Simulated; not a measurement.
# Ca2IPCd2As2Li2, PBE: a self-consistent calculation at fixed positions

Program: an electronic-structure code (development build), plane waves with its own PAW datasets. The cell is a stack of two films. It was generated, and needn't be a real material.

## Input

Lengths are in Å, energies in eV and positions fractional. Keys for the starting density, mixing and convergence are left out.

```yaml
crystal:
  lattice:
    - [4.546762, 0.100701, 0.079626]
    - [-0.175816, -7.660851, 0.143763]
    - [0.141035, -0.145847, 7.739615]
  atoms:
    - { symbol: Ca, position: [0.464872, 0.910012, 0.258872] }
    - { symbol: Ca, position: [0.491482, 0.507383, 0.1747] }
    - { symbol: I, position: [0.96336, 0.192402, 0.230365] }
    - { symbol: P, position: [0.946538, 0.709153, 0.212815] }
    - { symbol: Cd, position: [0.420394, 0.906687, 0.854498] }
    - { symbol: Cd, position: [0.911226, 0.904301, 0.612404] }
    - { symbol: As, position: [0.919454, 0.148667, 0.858613] }
    - { symbol: As, position: [0.415089, 0.660223, 0.609783] }
    - { symbol: Li, position: [0.424206, 0.404657, 0.849022] }
    - { symbol: Li, position: [0.907991, 0.412127, 0.613083] }
kpoints:
  mp_grid: { grid: [4, 3, 3], shift: [0.5, 0.0, 0.5] }
magnetization:
  spin_polarized: false
scf:
  occupations: { method: fermi_dirac }
  lower_state_search: "off"
hamiltonian:
  pseudopotentials: { kind: paw }
  xc: pbe
basis:
  ecutwfc: 420
```

## Result

- Free energy: -38535.9809 eV per cell, -3853.5981 eV per atom (its zero depends on the PAW datasets)
- Energy extrapolated to zero smearing: -38535.9639 eV per cell
- Valence electrons: 118
- k-points at the start of the run: 18
- Spin: not polarised

Electrons near each atom are the smooth valence density's integral over a sphere (radii in Å: Ca 1.40, I 1.40, P 1.39, Cd 1.40, As 1.40, Li 1.40). The spheres may overlap, only waves up to 11 Å⁻¹ are summed, and the values aren't ionic charges.

| Atom | Electrons |
|---|---|
| Ca 1 | 8.51 |
| Ca 2 | 8.50 |
| I 3 | 15.15 |
| P 4 | 4.42 |
| Cd 5 | 18.67 |
| Cd 6 | 18.69 |
| As 7 | 13.92 |
| As 8 | 13.92 |
| Li 9 | 2.50 |
| Li 10 | 2.42 |

Long-wave Fourier components of the smooth valence density, as its integral over the cell times exp(-iG·r), in electrons:

| h k l | d, Å | Re | Im |
|---|---|---|---|
| 0 0 1 | 7.732 | 1.20 | 14.2 |
| 0 1 0 | 7.651 | 30.3 | 13.6 |
| 0 1 1 | 5.547 | -10.8 | -1.68 |
| 0 1 -1 | 5.336 | 20.9 | -33.1 |
| 1 0 0 | 4.541 | 1.46 | 2.97 |
| 1 -1 0 | 3.986 | 4.08 | 36.2 |
| 1 0 1 | 3.980 | -5.20 | -6.74 |
| 0 0 2 | 3.866 | -27.2 | -9.47 |
| 1 0 -1 | 3.854 | -8.95 | -0.48 |
| 1 1 0 | 3.828 | 27.0 | -22.1 |
| 0 2 0 | 3.825 | 2.64 | 6.58 |
| 1 -1 1 | 3.561 | -18.1 | -1.34 |
| 1 -1 -1 | 3.526 | -9.26 | 2.24 |
| 0 1 2 | 3.506 | 8.40 | 25.0 |

This state isn't known to be the ground state.
